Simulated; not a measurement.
# Mn2Cl4, PBE: a self-consistent calculation at fixed positions

Program: an electronic-structure code (development build), plane waves with its own PAW datasets. The cell is a known structure type with other elements put in, at an estimated volume. It was generated, and needn't be a real material.

## Input

Lengths are in Å, energies in eV and positions fractional. Keys for the starting density, mixing and convergence are left out.

```yaml
crystal:
  lattice:
    - [1.80217105, 3.12145149, 0.0]
    - [5.40651116, -3.12145149, 0.0]
    - [0.0, -2.08096403, 5.84750502]
  atoms:
    - { symbol: Mn, position: [0.0, 0.0, 0.0], spin: 4.5, spin_axis: [0.5, 0.86603, 0.0] }
    - { symbol: Mn, position: [0.5, 0.5, 0.0], spin: 4.5, spin_axis: [0.5, 0.86603, 0.0] }
    - { symbol: Cl, position: [0.38145, 0.20618, 0.7629] }
    - { symbol: Cl, position: [0.88145, 0.70618, 0.7629] }
    - { symbol: Cl, position: [0.11855, 0.29382, 0.2371] }
    - { symbol: Cl, position: [0.61855, 0.79382, 0.2371] }
kpoints:
  mp_grid: { grid: [5, 3, 3], shift: [0.5, 0.5, 0.5] }
magnetization:
  noncollinear: true
  spin_orbit: false
scf:
  occupations: { method: fermi_dirac, width: 0.0821 }
hamiltonian:
  pseudopotentials: { kind: paw }
  xc: pbe
basis:
  ecutwfc: 420
```

## Result

The moments were held by a constraint that the input above leaves out: spin_locking {"lock_directions": true}.

- Free energy: -12121.7653 eV per cell, -2020.2942 eV per atom (its zero depends on the PAW datasets)
- Energy extrapolated to zero smearing: -12121.7652 eV per cell
- Valence electrons: 58
- k-points at the start of the run: 23
- Spin: spinor wavefunctions
- Total spin moment of the cell: about (5.0, 8.7, 0.0) μB

Electrons near each atom are the smooth valence density's integral over a sphere (radii in Å: Mn 1.40, Cl 1.28). The spheres may overlap, only waves up to 11 Å⁻¹ are summed, and the values aren't ionic charges. The spin moments are the program's own, under a smooth weight round each atom that overlaps its neighbours', so an atom can show some of a neighbour's spin and they needn't add up to the total.

| Atom | Electrons | Spin moment (x, y, z), μB |
|---|---|---|
| Mn 1 | 14.01 | 2.08, 3.60, 0.00 |
| Mn 2 | 14.01 | 2.08, 3.60, 0.00 |
| Cl 3 | 6.28 | 0.09, 0.16, 0.00 |
| Cl 4 | 6.28 | 0.09, 0.16, 0.00 |
| Cl 5 | 6.28 | 0.09, 0.16, 0.00 |
| Cl 6 | 6.28 | 0.09, 0.16, 0.00 |

Long-wave Fourier components of the smooth valence density, as its integral over the cell times exp(-iG·r), in electrons:

| h k l | d, Å | Re | Im |
|---|---|---|---|
| 0 0 1 | 5.848 | 28.4 | 0.00 |
| 1 -1 -1 | 3.073 | 8.52 | 0.00 |
| 1 1 0 | 3.073 | 8.52 | 0.00 |
| 0 2 0 | 3.073 | 8.52 | 0.00 |
| 1 -1 0 | 2.941 | 26.5 | 0.00 |
| 1 1 -1 | 2.941 | 26.5 | 0.00 |
| 0 2 1 | 2.941 | 26.5 | 0.00 |
| 0 0 2 | 2.924 | 7.09 | 0.00 |
| 0 2 -1 | 2.543 | 12.2 | 0.00 |
| 1 -1 -2 | 2.543 | 12.2 | 0.00 |
| 1 1 1 | 2.543 | 12.2 | 0.00 |
| 1 1 -2 | 2.332 | 25.7 | 0.00 |
| 1 -1 1 | 2.332 | 25.7 | 0.00 |
| 0 2 2 | 2.332 | 25.7 | 0.00 |
